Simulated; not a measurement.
# Ru4Si4Ce2, PBE: a self-consistent calculation at fixed positions

Program: an electronic-structure code (development build), plane waves with its own PAW datasets. The cell is strained, with displaced atoms. It was generated, and needn't be a real material.

## Input

Lengths are in Å, energies in eV and positions fractional. Keys for the starting density, mixing and convergence are left out.

```yaml
crystal:
  lattice:
    - [-2.23897, 6.36586, 4.908704]
    - [4.230039, -0.055006, -0.035415]
    - [2.128957, 2.109735, -4.94005]
  atoms:
    - { symbol: Ru, position: [0.379257, 0.252023, 0.867972] }
    - { symbol: Ru, position: [0.879128, 0.255646, 0.383001] }
    - { symbol: Ru, position: [0.114184, 0.764446, 0.604317] }
    - { symbol: Ru, position: [0.63008, 0.76529, 0.10376] }
    - { symbol: Si, position: [0.190901, 0.372465, 0.454581] }
    - { symbol: Si, position: [0.692392, 0.383213, 0.938799] }
    - { symbol: Si, position: [0.306742, 0.580539, 0.044468] }
    - { symbol: Si, position: [0.817805, 0.612822, 0.550573] }
    - { symbol: Ce, position: [0.000986, 0.984608, 0.010829] }
    - { symbol: Ce, position: [0.502212, 0.984135, 0.527256] }
kpoints:
  mp_grid: { grid: [3, 5, 4], shift: [0.0, 0.5, 0.5] }
magnetization:
  spin_polarized: true
scf:
  occupations: { method: fermi_dirac }
hamiltonian:
  pseudopotentials: { kind: paw }
  xc: pbe
basis:
  ecutwfc: 420
```

## Result

- Free energy: -39217.2707 eV per cell, -3921.7271 eV per atom (its zero depends on the PAW datasets)
- Energy extrapolated to zero smearing: -39217.0746 eV per cell
- Valence electrons: 104
- k-points at the start of the run: 30
- Spin: collinear
- Total spin moment of the cell: about 1.0 μB

Electrons near each atom are the smooth valence density's integral over a sphere (radii in Å: Ru 1.40, Si 1.40, Ce 1.40). The spheres may overlap, only waves up to 11 Å⁻¹ are summed, and the values aren't ionic charges. The spin moments are the program's own, from other spheres that don't overlap.

| Atom | Electrons | Spin moment, μB |
|---|---|---|
| Ru 1 | 15.39 | -0.02 |
| Ru 2 | 15.38 | -0.01 |
| Ru 3 | 15.43 | -0.01 |
| Ru 4 | 15.32 | -0.02 |
| Si 5 | 3.90 | 0.00 |
| Si 6 | 3.85 | 0.00 |
| Si 7 | 3.70 | 0.00 |
| Si 8 | 3.92 | 0.00 |
| Ce 9 | 9.31 | 0.44 |
| Ce 10 | 9.31 | 0.44 |

Long-wave Fourier components of the smooth valence density, as its integral over the cell times exp(-iG·r), in electrons:

| h k l | d, Å | Re | Im |
|---|---|---|---|
| 1 0 0 | 7.759 | 1.27 | 1.08 |
| 0 0 1 | 5.203 | -0.82 | 2.17 |
| 1 0 -1 | 4.914 | -36.9 | 5.42 |
| 1 -1 -1 | 3.908 | 9.27 | 0.64 |
| 1 0 1 | 3.901 | 3.90 | -2.01 |
| 2 0 0 | 3.880 | 9.66 | -0.05 |
| 0 1 0 | 3.861 | 8.79 | 0.70 |
| 1 -1 0 | 3.745 | 1.02 | -0.81 |
| 0 1 1 | 3.691 | 0.72 | 1.23 |
| 2 0 -1 | 3.555 | -1.13 | -2.75 |
| 2 -1 -1 | 3.320 | -0.59 | 1.71 |
| 1 1 0 | 3.226 | -1.13 | 0.92 |
| 2 -1 0 | 3.033 | -25.3 | -3.61 |
| 1 1 1 | 2.955 | -25.2 | 0.04 |

This state isn't known to be the ground state. An open f shell has many self-consistent states, and a run often ends in a higher one.
